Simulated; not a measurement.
# F6FeNb, a composed functional: a self-consistent calculation at fixed positions

Program: an electronic-structure code (development build), plane waves with its own PAW datasets. The cell is a slab in vacuum. It was generated, and needn't be a real material.

## Input

Lengths are in Å, energies in eV and positions fractional. Keys for the starting density, mixing and convergence are left out.

```yaml
crystal:
  lattice:
    - [5.273926, 0.0, 0.0]
    - [-2.630288, 4.827396, 0.0]
    - [0.0, 0.0, 14.471094]
  atoms:
    - { symbol: F, position: [0.267605, 0.195782, 0.080051] }
    - { symbol: F, position: [0.573097, 0.039612, 0.195086] }
    - { symbol: F, position: [0.782556, 0.244529, 0.017381] }
    - { symbol: F, position: [0.023986, 0.573098, 0.156695] }
    - { symbol: F, position: [0.706659, 0.682763, 0.056418] }
    - { symbol: F, position: [0.514043, 0.511805, 0.218959] }
    - { symbol: Fe, position: [0.353344, 0.737166, 0.273859], spin: 4.0 }
    - { symbol: Nb, position: [0.655829, 0.384117, 0.127104], spin: 1.0 }
kpoints:
  mp_grid: { grid: [4, 4, 1], shift: [0.0, 0.5, 0.0] }
magnetization:
  spin_polarized: true
scf:
  occupations: { method: fermi_dirac }
hamiltonian:
  pseudopotentials: { kind: paw }
  xc: { exchange: { rpw86: 0.23, pbe: 0.77 }, correlation: pbe }
basis:
  ecutwfc: 420
```

## Result

- Free energy: -13908.1379 eV per cell, -1738.5172 eV per atom (its zero depends on the PAW datasets)
- Energy extrapolated to zero smearing: -13908.0615 eV per cell
- Valence electrons: 71
- k-points at the start of the run: 8
- Spin: collinear
- Total spin moment of the cell: about 3.9 μB

Electrons near each atom are the smooth valence density's integral over a sphere (radii in Å: F 0.96, Fe 1.40, Nb 1.40). The spheres may overlap, only waves up to 11 Å⁻¹ are summed, and the values aren't ionic charges. The spin moments are the program's own, from other spheres that don't overlap.

| Atom | Electrons | Spin moment, μB |
|---|---|---|
| F 1 | 6.70 | 0.00 |
| F 2 | 6.78 | 0.05 |
| F 3 | 6.64 | 0.01 |
| F 4 | 6.83 | 0.02 |
| F 5 | 6.72 | 0.00 |
| F 6 | 6.84 | 0.03 |
| Fe 7 | 15.28 | 2.82 |
| Nb 8 | 12.74 | 0.00 |

Long-wave Fourier components of the smooth valence density, as its integral over the cell times exp(-iG·r), in electrons:

| h k l | d, Å | Re | Im |
|---|---|---|---|
| 0 0 1 | 14.471 | 33.6 | -49.8 |
| 0 0 2 | 7.236 | -12.9 | -31.3 |
| 0 1 0 | 4.827 | -14.2 | 2.38 |
| 0 0 3 | 4.824 | -6.59 | -0.79 |
| 1 0 0 | 4.631 | -20.1 | 5.31 |
| 1 -1 0 | 4.626 | -11.3 | -2.99 |
| 0 1 1 | 4.579 | 1.46 | -0.41 |
| 0 1 -1 | 4.579 | -15.8 | -22.2 |
| 1 0 1 | 4.411 | -5.89 | 32.1 |
| 1 0 -1 | 4.411 | 0.19 | -4.97 |
| 1 -1 1 | 4.406 | 1.69 | 1.12 |
| 1 -1 -1 | 4.406 | 0.71 | -20.9 |
| 0 1 2 | 4.016 | -6.53 | -7.94 |
| 0 1 -2 | 4.016 | 14.0 | -26.7 |

This state isn't known to be the ground state.
